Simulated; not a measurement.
# PrTl3, r2SCAN0: a self-consistent calculation at fixed positions

Program: an electronic-structure code (development build), plane waves with its own PAW datasets. The cell is a known structure type with other elements put in, at an estimated volume. It was generated, and needn't be a real material.

## Input

Lengths are in Å, energies in eV and positions fractional. Keys for the starting density, mixing and convergence are left out.

```yaml
crystal:
  lattice:
    - [4.832594, 0.0, 0.0]
    - [0.0, 4.832594, 0.0]
    - [0.0, 0.0, 4.832594]
  atoms:
    - { symbol: Pr, position: [0.0, 0.0, 0.0] }
    - { symbol: Tl, position: [0.0, 0.5, 0.5] }
    - { symbol: Tl, position: [0.5, 0.0, 0.5] }
    - { symbol: Tl, position: [0.5, 0.5, 0.0] }
kpoints:
  mp_grid: { grid: [2, 2, 2], shift: [0, 0, 0] }
magnetization:
  spin_polarized: false
scf:
  occupations: { method: fermi_dirac }
hamiltonian:
  pseudopotentials: { kind: paw }
  xc: r2scan0
basis:
  ecutwfc: 500
```

## Result

The hybrid ran on the mesh above. Its free energy and density were then corrected to a 4×4×4 mesh, by adding the change that an r2SCAN run showed between the two meshes.

- Free energy: -41315.3925 eV per cell, -10328.8481 eV per atom (its zero depends on the PAW datasets)
- Valence electrons: 52
- Spin: not polarised

Electrons near each atom are the smooth valence density's integral over a sphere (radii in Å: Pr 1.40, Tl 1.40). The spheres may overlap, only waves up to 11 Å⁻¹ are summed, and the values aren't ionic charges.

| Atom | Electrons |
|---|---|
| Pr 1 | 10.30 |
| Tl 2 | 11.32 |
| Tl 3 | 11.32 |
| Tl 4 | 11.31 |

Long-wave Fourier components of the smooth valence density, as its integral over the cell times exp(-iG·r), in electrons:

| h k l | d, Å | Re | Im |
|---|---|---|---|
| 0 0 1 | 4.833 | -1.02 | 0.00 |
| 0 1 0 | 4.833 | -0.98 | 0.00 |
| 1 0 0 | 4.833 | -0.98 | 0.00 |
| 0 1 1 | 3.417 | -1.48 | 0.00 |
| 0 1 -1 | 3.417 | -1.48 | 0.00 |
| 1 0 1 | 3.417 | -1.47 | 0.00 |
| 1 0 -1 | 3.417 | -1.39 | 0.00 |
| 1 1 0 | 3.417 | -1.45 | 0.00 |
| 1 -1 0 | 3.417 | -1.45 | 0.00 |
| 1 1 1 | 2.790 | 24.0 | 0.00 |
| 1 1 -1 | 2.790 | 24.0 | 0.00 |
| 1 -1 1 | 2.790 | 24.0 | 0.00 |
| 1 -1 -1 | 2.790 | 24.0 | 0.00 |
| 0 0 2 | 2.416 | 19.5 | 0.00 |

A later search on this cell and these settings reached a lower state, so the state above isn't the ground state.
